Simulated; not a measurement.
# Ni2P4, PBE: a self-consistent calculation at fixed positions

Program: an electronic-structure code (development build), plane waves with its own PAW datasets. The cell is a known structure type with other elements put in, then strained and with its atoms displaced. It was generated, and needn't be a real material.

## Input

Lengths are in Å, energies in eV and positions fractional. Keys for the starting density, mixing and convergence are left out.

```yaml
crystal:
  lattice:
    - [5.015209, -0.01155, 0.003032]
    - [-0.013192, 5.734361, -0.004449]
    - [0.00168, -0.002157, 2.763622]
  atoms:
    - { symbol: Ni, position: [0.006954, 0.982082, 0.965635] }
    - { symbol: Ni, position: [0.520336, 0.496039, 0.497125] }
    - { symbol: P, position: [0.183533, 0.362797, 0.079154] }
    - { symbol: P, position: [0.841351, 0.633249, 0.005521] }
    - { symbol: P, position: [0.637186, 0.152534, 0.484462] }
    - { symbol: P, position: [0.322197, 0.874722, 0.499793] }
kpoints:
  mp_grid: { grid: [4, 3, 6], shift: [0.0, 0.5, 0.0] }
magnetization:
  spin_polarized: false
scf:
  occupations: { method: fermi_dirac }
  lower_state_search: "off"
hamiltonian:
  pseudopotentials: { kind: paw }
  xc: pbe
basis:
  ecutwfc: 420
```

## Result

- Free energy: -14703.0997 eV per cell, -2450.5166 eV per atom (its zero depends on the PAW datasets)
- Energy extrapolated to zero smearing: -14703.0406 eV per cell
- Valence electrons: 56
- k-points at the start of the run: 38
- Spin: not polarised

Electrons near each atom are the smooth valence density's integral over a sphere (radii in Å: Ni 1.38, P 1.39). The spheres may overlap, only waves up to 11 Å⁻¹ are summed, and the values aren't ionic charges.

| Atom | Electrons |
|---|---|
| Ni 1 | 18.28 |
| Ni 2 | 18.50 |
| P 3 | 4.71 |
| P 4 | 4.86 |
| P 5 | 4.88 |
| P 6 | 4.92 |

Long-wave Fourier components of the smooth valence density, as its integral over the cell times exp(-iG·r), in electrons:

| h k l | d, Å | Re | Im |
|---|---|---|---|
| 0 1 0 | 5.734 | -0.24 | 0.97 |
| 1 0 0 | 5.015 | -0.37 | 0.62 |
| 1 -1 0 | 3.784 | 26.3 | -5.88 |
| 1 1 0 | 3.767 | 26.2 | -0.12 |
| 0 2 0 | 2.867 | 25.3 | 3.77 |
| 0 0 1 | 2.764 | -0.47 | 1.69 |
| 2 0 0 | 2.508 | 22.2 | -4.29 |
| 1 -2 0 | 2.494 | -3.60 | -1.38 |
| 0 1 -1 | 2.491 | 22.3 | -1.27 |
| 0 1 1 | 2.488 | 20.8 | 5.03 |
| 1 2 0 | 2.484 | 3.31 | 2.99 |
| 1 0 1 | 2.422 | 25.5 | 0.78 |
| 1 0 -1 | 2.419 | 25.8 | -4.58 |
| 2 -1 0 | 2.301 | 2.38 | 0.85 |

This state isn't known to be the ground state.
